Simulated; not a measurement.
# BrBi2C4Yb, PBE: a self-consistent calculation at fixed positions

Program: an electronic-structure code (development build), plane waves with its own PAW datasets. The cell is a known structure type with other elements put in, then strained and with its atoms displaced. It was generated, and needn't be a real material.

## Input

Lengths are in Å, energies in eV and positions fractional. Keys for the starting density, mixing and convergence are left out.

```yaml
crystal:
  lattice:
    - [3.844902, -0.010109, -0.074609]
    - [-0.010109, 3.632008, -0.038811]
    - [-0.17698, -0.092065, 8.776493]
  atoms:
    - { symbol: Br, position: [0.982748, 0.000653, 0.499068] }
    - { symbol: Bi, position: [0.494421, 0.50446, 0.728782] }
    - { symbol: Bi, position: [0.517592, 0.493873, 0.274967] }
    - { symbol: C, position: [0.499477, 0.984923, 0.841356] }
    - { symbol: C, position: [0.984269, 0.479931, 0.843828] }
    - { symbol: C, position: [0.476059, 0.018911, 0.144516] }
    - { symbol: C, position: [0.994046, 0.528598, 0.147127] }
    - { symbol: Yb, position: [0.009661, 0.997962, 0.000465] }
kpoints:
  mp_grid: { grid: [5, 5, 2], shift: [0.0, 0.5, 0.5] }
magnetization:
  spin_polarized: false
scf:
  occupations: { method: fermi_dirac }
  lower_state_search: "off"
hamiltonian:
  pseudopotentials: { kind: paw }
  xc: pbe
basis:
  ecutwfc: 420
```

## Result

- Free energy: -42359.9414 eV per cell, -5294.9927 eV per atom (its zero depends on the PAW datasets)
- Energy extrapolated to zero smearing: -42359.8718 eV per cell
- Valence electrons: 77
- k-points at the start of the run: 25
- Spin: not polarised

Electrons near each atom are the smooth valence density's integral over a sphere (radii in Å: Br 1.40, Bi 1.40, C 1.06, Yb 1.40). The spheres may overlap, only waves up to 11 Å⁻¹ are summed, and the values aren't ionic charges.

| Atom | Electrons |
|---|---|
| Br 1 | 6.11 |
| Bi 2 | 13.34 |
| Bi 3 | 13.16 |
| C 4 | 3.83 |
| C 5 | 3.73 |
| C 6 | 3.78 |
| C 7 | 3.71 |
| Yb 8 | 22.75 |

Long-wave Fourier components of the smooth valence density, as its integral over the cell times exp(-iG·r), in electrons:

| h k l | d, Å | Re | Im |
|---|---|---|---|
| 0 0 1 | 8.770 | 21.1 | 0.26 |
| 0 0 2 | 4.385 | -0.24 | 0.12 |
| 1 0 0 | 3.843 | 3.24 | -0.03 |
| 0 1 0 | 3.631 | 3.39 | 0.20 |
| 1 0 -1 | 3.572 | 16.1 | -1.43 |
| 1 0 1 | 3.469 | 17.6 | -1.87 |
| 0 1 -1 | 3.381 | 17.0 | 0.37 |
| 0 1 1 | 3.330 | 16.2 | 0.24 |
| 1 0 -2 | 2.949 | 34.5 | -0.88 |
| 0 0 3 | 2.923 | 11.2 | -1.39 |
| 1 0 2 | 2.835 | 31.7 | -1.59 |
| 0 1 -2 | 2.827 | 32.1 | 0.69 |
| 0 1 2 | 2.768 | 32.0 | -0.20 |
| 1 -1 0 | 2.647 | 22.7 | -2.19 |

This state isn't known to be the ground state.
